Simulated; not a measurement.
# Ti2Br, PBE: a self-consistent calculation at fixed positions

Program: an electronic-structure code (development build), plane waves with its own PAW datasets. The cell is a known structure type with other elements put in, then strained and with its atoms displaced. It was generated, and needn't be a real material.

## Input

Lengths are in Å, energies in eV and positions fractional. Keys for the starting density, mixing and convergence are left out.

```yaml
crystal:
  lattice:
    - [-0.079993, 3.076762, 0.063232]
    - [3.013961, -0.079993, 0.111569]
    - [1.205683, 1.35029, -6.853409]
  atoms:
    - { symbol: Ti, position: [0.204545, 0.287306, 0.38462] }
    - { symbol: Ti, position: [0.637085, 0.635235, 0.663475] }
    - { symbol: Br, position: [0.064095, 0.020295, 0.984655] }
kpoints:
  mp_grid: { grid: [6, 6, 3], shift: [0.5, 0.5, 0.0] }
magnetization:
  spin_polarized: false
scf:
  occupations: { method: fermi_dirac }
  lower_state_search: "off"
hamiltonian:
  pseudopotentials: { kind: paw }
  xc: pbe
basis:
  ecutwfc: 420
```

## Result

- Free energy: -7782.5024 eV per cell, -2594.1675 eV per atom (its zero depends on the PAW datasets)
- Energy extrapolated to zero smearing: -7782.4550 eV per cell
- Valence electrons: 31
- k-points at the start of the run: 54
- Spin: not polarised

Electrons near each atom are the smooth valence density's integral over a sphere (radii in Å: Ti 1.40, Br 1.40). The spheres may overlap, only waves up to 11 Å⁻¹ are summed, and the values aren't ionic charges.

| Atom | Electrons |
|---|---|
| Ti 1 | 10.69 |
| Ti 2 | 10.71 |
| Br 3 | 6.12 |

Long-wave Fourier components of the smooth valence density, as its integral over the cell times exp(-iG·r), in electrons:

| h k l | d, Å | Re | Im |
|---|---|---|---|
| 0 0 1 | 6.921 | -7.77 | 2.66 |
| 0 0 2 | 3.461 | 1.22 | 1.47 |
| 1 0 0 | 3.027 | 0.05 | -2.56 |
| 0 1 0 | 2.983 | -3.56 | -1.93 |
| 1 0 1 | 2.970 | -5.56 | -3.86 |
| 0 1 1 | 2.891 | -2.62 | -0.60 |
| 1 0 -1 | 2.611 | 10.8 | 5.82 |
| 0 1 -1 | 2.610 | 13.6 | 4.36 |
| 1 0 2 | 2.505 | 14.0 | 1.99 |
| 0 1 2 | 2.434 | 13.1 | -0.57 |
| 0 0 3 | 2.307 | 10.4 | -3.93 |
| 1 -1 0 | 2.209 | 11.3 | 2.32 |
| 1 -1 1 | 2.119 | -3.27 | -0.65 |
| 0 1 -2 | 2.118 | -6.05 | -4.59 |

This state isn't known to be the ground state.
